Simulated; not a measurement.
# Cd2Hg2O4, PBE: a self-consistent calculation at fixed positions

Program: an electronic-structure code (development build), plane waves with its own PAW datasets. The cell is strained, with displaced atoms. It was generated, and needn't be a real material.

## Input

Lengths are in Å, energies in eV and positions fractional. Keys for the starting density, mixing and convergence are left out.

```yaml
crystal:
  lattice:
    - [2.975903, 5.219469, -0.220663]
    - [2.889412, -1.690272, 0.000555]
    - [0.235215, 0.189852, -5.644595]
  atoms:
    - { symbol: Cd, position: [0.951731, 0.007386, 0.029176] }
    - { symbol: Cd, position: [0.507962, 0.475168, 0.002522] }
    - { symbol: Hg, position: [0.253634, 0.756801, 0.5179] }
    - { symbol: Hg, position: [0.760203, 0.220231, 0.49632] }
    - { symbol: O, position: [0.157701, 0.479072, 0.242187] }
    - { symbol: O, position: [0.656367, 0.074672, 0.197037] }
    - { symbol: O, position: [0.334652, 0.004826, 0.788595] }
    - { symbol: O, position: [0.819476, 0.504743, 0.790776] }
kpoints:
  mp_grid: { grid: [3, 5, 3], shift: [0.0, 0.0, 0.5] }
magnetization:
  spin_polarized: false
scf:
  occupations: { method: methfessel_paxton, width: 0.2159 }
  lower_state_search: "off"
hamiltonian:
  pseudopotentials: { kind: paw }
  xc: pbe
basis:
  ecutwfc: 420
```

## Result

- Free energy: -46398.8538 eV per cell, -5799.8567 eV per atom (its zero depends on the PAW datasets)
- Energy extrapolated to zero smearing: -46398.8539 eV per cell
- Valence electrons: 104
- k-points at the start of the run: 23
- Spin: not polarised

Electrons near each atom are the smooth valence density's integral over a sphere (radii in Å: Cd 1.40, Hg 1.40, O 0.95). The spheres may overlap, only waves up to 11 Å⁻¹ are summed, and the values aren't ionic charges.

| Atom | Electrons |
|---|---|
| Cd 1 | 18.90 |
| Cd 2 | 18.96 |
| Hg 3 | 19.07 |
| Hg 4 | 18.92 |
| O 5 | 5.62 |
| O 6 | 5.82 |
| O 7 | 5.69 |
| O 8 | 5.67 |

Long-wave Fourier components of the smooth valence density, as its integral over the cell times exp(-iG·r), in electrons:

| h k l | d, Å | Re | Im |
|---|---|---|---|
| 1 0 0 | 5.989 | -0.58 | 6.29 |
| 0 0 1 | 5.630 | 5.40 | -1.96 |
| 1 0 1 | 4.292 | -0.03 | 3.60 |
| 1 0 -1 | 3.936 | -4.82 | 9.67 |
| 0 1 0 | 3.347 | 2.75 | -5.45 |
| 2 0 0 | 2.995 | -8.83 | 7.57 |
| 1 -1 0 | 2.938 | -8.20 | 2.86 |
| 1 1 0 | 2.906 | 42.2 | 5.47 |
| 0 1 1 | 2.902 | -6.10 | -4.98 |
| 0 1 -1 | 2.852 | 2.33 | -1.83 |
| 0 0 2 | 2.815 | 33.0 | -6.07 |
| 2 0 1 | 2.744 | 30.9 | -0.46 |
| 1 1 1 | 2.647 | 15.1 | 1.28 |
| 1 0 2 | 2.637 | -1.03 | 2.25 |

This state isn't known to be the ground state.
